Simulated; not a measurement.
# Ag4Ni4Si4, r2SCAN: a self-consistent calculation at fixed positions

Program: an electronic-structure code (development build), plane waves with its own PAW datasets. The cell is a known structure type with other elements put in, then strained and with its atoms displaced. It was generated, and needn't be a real material.

## Input

Lengths are in Å, energies in eV and positions fractional. Keys for the starting density, mixing and convergence are left out.

```yaml
crystal:
  lattice:
    - [6.227185, 0.010163, -0.002365]
    - [0.006446, 3.951984, 0.000915]
    - [-0.002785, 0.001698, 7.332402]
  atoms:
    - { symbol: Ag, position: [0.017996, 0.253441, 0.174217] }
    - { symbol: Ag, position: [0.492385, 0.783, 0.668896] }
    - { symbol: Ag, position: [0.50574, 0.289824, 0.314089] }
    - { symbol: Ag, position: [0.985997, 0.756738, 0.819103] }
    - { symbol: Ni, position: [0.127156, 0.21262, 0.534898] }
    - { symbol: Ni, position: [0.374565, 0.717307, 0.052734] }
    - { symbol: Ni, position: [0.632505, 0.239847, 0.948446] }
    - { symbol: Ni, position: [0.87076, 0.754323, 0.428363] }
    - { symbol: Si, position: [0.739737, 0.253337, 0.612368] }
    - { symbol: Si, position: [0.766481, 0.728793, 0.122847] }
    - { symbol: Si, position: [0.251761, 0.26873, 0.895635] }
    - { symbol: Si, position: [0.26154, 0.75, 0.387641] }
kpoints:
  mp_grid: { grid: [3, 5, 3], shift: [0.5, 0.5, 0.0] }
magnetization:
  spin_polarized: false
scf:
  occupations: { method: fermi_dirac }
  lower_state_search: "off"
hamiltonian:
  pseudopotentials: { kind: paw }
  xc: r2scan
basis:
  ecutwfc: 500
```

## Result

- Free energy: -56352.0876 eV per cell, -4696.0073 eV per atom (its zero depends on the PAW datasets)
- Energy extrapolated to zero smearing: -56351.9992 eV per cell
- Valence electrons: 164
- k-points at the start of the run: 23
- Spin: not polarised

Electrons near each atom are the smooth valence density's integral over a sphere (radii in Å: Ag 1.40, Ni 1.38, Si 1.40). The spheres may overlap, only waves up to 11 Å⁻¹ are summed, and the values aren't ionic charges.

| Atom | Electrons |
|---|---|
| Ag 1 | 18.20 |
| Ag 2 | 18.17 |
| Ag 3 | 18.21 |
| Ag 4 | 18.10 |
| Ni 5 | 17.71 |
| Ni 6 | 17.75 |
| Ni 7 | 17.68 |
| Ni 8 | 17.73 |
| Si 9 | 3.41 |
| Si 10 | 3.51 |
| Si 11 | 3.44 |
| Si 12 | 3.55 |

Long-wave Fourier components of the smooth valence density, as its integral over the cell times exp(-iG·r), in electrons:

| h k l | d, Å | Re | Im |
|---|---|---|---|
| 0 0 1 | 7.332 | 0.24 | -4.63 |
| 1 0 0 | 6.227 | -0.15 | 0.02 |
| 1 0 -1 | 4.748 | -11.7 | 2.17 |
| 1 0 1 | 4.745 | -14.9 | -0.26 |
| 0 1 0 | 3.952 | 0.98 | 0.27 |
| 0 0 2 | 3.666 | 12.3 | 2.53 |
| 0 1 1 | 3.479 | -32.4 | 6.75 |
| 0 1 -1 | 3.478 | 20.7 | -9.91 |
| 1 1 0 | 3.342 | 3.45 | 0.35 |
| 1 -1 0 | 3.332 | 6.35 | 0.49 |
| 1 0 -2 | 3.160 | 22.2 | -7.27 |
| 1 0 2 | 3.158 | -23.3 | 2.17 |
| 2 0 0 | 3.114 | 44.2 | 0.01 |
| 1 1 -1 | 3.041 | 30.7 | 7.99 |

This state isn't known to be the ground state.
